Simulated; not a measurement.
# Li2GeTeC6, ωPBEh: a self-consistent calculation at fixed positions

Program: an electronic-structure code (development build), plane waves with its own PAW datasets. The cell is a known structure type with other elements put in, at an estimated volume. It was generated, and needn't be a real material.

## Input

Lengths are in Å, energies in eV and positions fractional. Keys for the starting density, mixing and convergence are left out.

```yaml
crystal:
  lattice:
    - [2.513037, 4.352704, 0.0]
    - [-2.513037, 4.352704, 0.0]
    - [0.0, -2.901803, 4.807093]
  atoms:
    - { symbol: Li, position: [0.30167, 0.30167, 0.90501] }
    - { symbol: Li, position: [0.03233, 0.03233, 0.09699] }
    - { symbol: Ge, position: [0.50701, 0.50701, 0.52103] }
    - { symbol: Te, position: [0.82695, 0.82695, 0.48085] }
    - { symbol: C, position: [0.873, 0.617, 0.725] }
    - { symbol: C, position: [0.235, 0.873, 0.725] }
    - { symbol: C, position: [0.617, 0.235, 0.725] }
    - { symbol: C, position: [0.103, 0.455, 0.275] }
    - { symbol: C, position: [0.717, 0.103, 0.275] }
    - { symbol: C, position: [0.455, 0.717, 0.275] }
kpoints:
  mp_grid: { grid: [3, 3, 2], shift: [0, 0, 0] }
magnetization:
  spin_polarized: false
scf:
  occupations: { method: fermi_dirac, width: 0.0217 }
hamiltonian:
  pseudopotentials: { kind: paw }
  xc: wpbeh
basis:
  ecutwfc: 420
```

## Result

The hybrid ran on the mesh above. Its free energy and density were then corrected to a 4×4×4 mesh, by adding the change that a PBE run showed between the two meshes.

- Free energy: -13161.4866 eV per cell, -1316.1487 eV per atom (its zero depends on the PAW datasets)
- Valence electrons: 60
- k-points at the start of the run: 10
- Spin: not polarised

Electrons near each atom are the smooth valence density's integral over a sphere (radii in Å: Li 1.40, Ge 1.40, Te 1.40, C 1.06). The spheres may overlap, only waves up to 11 Å⁻¹ are summed, and the values aren't ionic charges.

| Atom | Electrons |
|---|---|
| Li 1 | 3.36 |
| Li 2 | 3.44 |
| Ge 3 | 14.81 |
| Te 4 | 15.83 |
| C 5 | 3.73 |
| C 6 | 3.74 |
| C 7 | 3.74 |
| C 8 | 3.74 |
| C 9 | 3.74 |
| C 10 | 3.74 |

Long-wave Fourier components of the smooth valence density, as its integral over the cell times exp(-iG·r), in electrons:

| h k l | d, Å | Re | Im |
|---|---|---|---|
| 0 0 1 | 4.807 | -23.1 | 0.03 |
| 1 0 0 | 4.167 | -5.23 | 9.60 |
| 1 1 -1 | 4.167 | -5.23 | -9.60 |
| 0 1 0 | 4.167 | -5.23 | 9.60 |
| 1 0 -1 | 3.726 | 5.69 | -9.74 |
| 0 1 -1 | 3.726 | 5.69 | -9.75 |
| 1 1 0 | 3.726 | 5.69 | 9.75 |
| 1 1 -2 | 2.777 | 7.20 | 12.1 |
| 0 1 1 | 2.777 | 7.21 | -12.1 |
| 1 0 1 | 2.777 | 7.21 | -12.1 |
| 1 -1 0 | 2.513 | 14.7 | 0.04 |
| 2 1 -1 | 2.513 | 14.7 | -0.04 |
| 1 2 -1 | 2.513 | 14.7 | 0.04 |
| 0 1 -2 | 2.404 | -3.69 | 4.60 |

This state isn't known to be the ground state.
